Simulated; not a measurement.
# SrAs2Pd4, LDA: a self-consistent calculation at fixed positions

Program: an electronic-structure code (development build), plane waves with its own PAW datasets. The cell is a known structure type with other elements put in, at an estimated volume. It was generated, and needn't be a real material.

## Input

Lengths are in Å, energies in eV and positions fractional. Keys for the starting density, mixing and convergence are left out.

```yaml
crystal:
  lattice:
    - [2.131132, 3.691223, 0.0]
    - [-2.131132, 3.691223, 0.0]
    - [0.0, -2.460816, 7.927556]
  atoms:
    - { symbol: Sr, position: [0.0, 0.0, 0.0] }
    - { symbol: As, position: [0.2474, 0.2474, 0.7422] }
    - { symbol: As, position: [0.7526, 0.7526, 0.2578] }
    - { symbol: Pd, position: [0.1434, 0.1434, 0.4302] }
    - { symbol: Pd, position: [0.8566, 0.8566, 0.5698] }
    - { symbol: Pd, position: [0.4385, 0.4385, 0.3155] }
    - { symbol: Pd, position: [0.5615, 0.5615, 0.6845] }
kpoints:
  mp_grid: { grid: [5, 5, 3], shift: [0.0, 0.0, 0.5] }
magnetization:
  spin_polarized: false
scf:
  occupations: { method: fermi_dirac }
  lower_state_search: "off"
hamiltonian:
  pseudopotentials: { kind: paw }
  xc: lda
basis:
  ecutwfc: 420
```

## Result

- Free energy: -40374.2473 eV per cell, -5767.7496 eV per atom (its zero depends on the PAW datasets)
- Energy extrapolated to zero smearing: -40374.1714 eV per cell
- Valence electrons: 112
- k-points at the start of the run: 24
- Spin: not polarised

Electrons near each atom are the smooth valence density's integral over a sphere (radii in Å: Sr 1.40, As 1.40, Pd 1.40). The spheres may overlap, only waves up to 11 Å⁻¹ are summed, and the values aren't ionic charges.

| Atom | Electrons |
|---|---|
| Sr 1 | 8.07 |
| As 2 | 14.33 |
| As 3 | 14.33 |
| Pd 4 | 17.54 |
| Pd 5 | 17.54 |
| Pd 6 | 17.54 |
| Pd 7 | 17.54 |

Long-wave Fourier components of the smooth valence density, as its integral over the cell times exp(-iG·r), in electrons:

| h k l | d, Å | Re | Im |
|---|---|---|---|
| 0 0 1 | 7.928 | -36.6 | 0.00 |
| 0 0 2 | 3.964 | -18.3 | 0.00 |
| 1 0 0 | 3.648 | -2.14 | 0.00 |
| 0 1 0 | 3.648 | -2.14 | 0.00 |
| 1 1 -1 | 3.648 | -2.14 | 0.00 |
| 1 0 -1 | 3.525 | -3.92 | 0.00 |
| 0 1 -1 | 3.525 | -3.92 | 0.00 |
| 1 1 0 | 3.525 | -3.93 | 0.00 |
| 0 1 1 | 3.136 | 4.47 | 0.00 |
| 1 0 1 | 3.136 | 4.47 | 0.00 |
| 1 1 -2 | 3.136 | 4.47 | 0.00 |
| 0 1 -2 | 2.916 | 9.39 | 0.00 |
| 1 0 -2 | 2.916 | 9.39 | 0.00 |
| 1 1 1 | 2.916 | 9.39 | 0.00 |

This state isn't known to be the ground state.
